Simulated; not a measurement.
# Ge2O8Cd2Li4, r2SCAN: a self-consistent calculation at fixed positions

Program: an electronic-structure code (development build), plane waves with its own PAW datasets. The cell is disordered. It was generated, and needn't be a real material.

## Input

Lengths are in Å, energies in eV and positions fractional. Keys for the starting density, mixing and convergence are left out.

```yaml
crystal:
  lattice:
    - [6.005761, -0.241319, 0.177277]
    - [0.665255, 5.908715, 0.651185]
    - [0.467023, 0.064485, 5.301854]
  atoms:
    - { symbol: Ge, position: [0.259291, 0.459399, 0.645265] }
    - { symbol: Ge, position: [0.573822, 0.457255, 0.240667] }
    - { symbol: O, position: [0.665972, 0.763045, 0.834818] }
    - { symbol: O, position: [0.143789, 0.931383, 0.267671] }
    - { symbol: O, position: [0.629056, 0.470771, 0.632305] }
    - { symbol: O, position: [0.473376, 0.738411, 0.598491] }
    - { symbol: O, position: [0.874035, 0.223883, 0.785419] }
    - { symbol: O, position: [0.793888, 0.488819, 0.891602] }
    - { symbol: Cd, position: [0.600266, 0.095716, 0.583346] }
    - { symbol: Cd, position: [0.001083, 0.283262, 0.354815] }
    - { symbol: Li, position: [0.209782, 0.629568, 0.067518] }
    - { symbol: Li, position: [0.908181, 0.703824, 0.502133] }
    - { symbol: Li, position: [0.510295, 0.886459, 0.187885] }
    - { symbol: Li, position: [0.19532, 0.047004, 0.85455] }
    - { symbol: O, position: [0.424934, 0.23674, 0.028257] }
    - { symbol: O, position: [0.873016, 0.891075, 0.977995] }
kpoints:
  mp_grid: { grid: [3, 3, 4], shift: [0.0, 0.0, 0.0] }
magnetization:
  spin_polarized: false
scf:
  occupations: { method: fermi_dirac }
  lower_state_search: "off"
hamiltonian:
  pseudopotentials: { kind: paw }
  xc: r2scan
basis:
  ecutwfc: 500
```

## Result

- Free energy: -30490.9135 eV per cell, -1905.6821 eV per atom (its zero depends on the PAW datasets)
- Energy extrapolated to zero smearing: -30490.8193 eV per cell
- Valence electrons: 128
- k-points at the start of the run: 19
- Spin: not polarised

Electrons near each atom are the smooth valence density's integral over a sphere (radii in Å: Ge 1.40, O 0.95, Cd 1.40, Li 1.40). The spheres may overlap, only waves up to 11 Å⁻¹ are summed, and the values aren't ionic charges.

| Atom | Electrons |
|---|---|
| Ge 1 | 12.82 |
| Ge 2 | 12.98 |
| O 3 | 5.49 |
| O 4 | 5.51 |
| O 5 | 5.55 |
| O 6 | 5.52 |
| O 7 | 5.47 |
| O 8 | 5.43 |
| Cd 9 | 18.83 |
| Cd 10 | 18.75 |
| Li 11 | 2.77 |
| Li 12 | 2.82 |
| Li 13 | 2.96 |
| Li 14 | 2.90 |
| O 15 | 5.51 |
| O 16 | 5.37 |

Long-wave Fourier components of the smooth valence density, as the integral over the cell of the density times exp(-iG·r), in electrons:

| h k l | d, Å | Re | Im |
|---|---|---|---|
| 1 0 0 | 5.961 | -11.6 | 14.3 |
| 0 1 0 | 5.920 | -11.1 | -24.3 |
| 0 0 1 | 5.247 | -19.5 | 5.78 |
| 1 1 0 | 4.333 | 4.31 | -2.83 |
| 0 1 1 | 4.190 | -4.81 | 15.8 |
| 1 0 1 | 4.168 | -2.65 | -10.7 |
| 1 -1 0 | 4.079 | 1.09 | 11.6 |
| 1 0 -1 | 3.743 | 12.5 | 13.4 |
| 0 1 -1 | 3.707 | 8.21 | 11.4 |
| 1 1 1 | 3.657 | -16.0 | -13.2 |
| 1 -1 -1 | 3.237 | 24.7 | -11.7 |
| 1 -1 1 | 3.204 | 6.55 | -24.6 |
| 1 1 -1 | 3.095 | 17.9 | 9.51 |
| 2 0 0 | 2.981 | 12.9 | -16.5 |

This state isn't known to be the ground state.
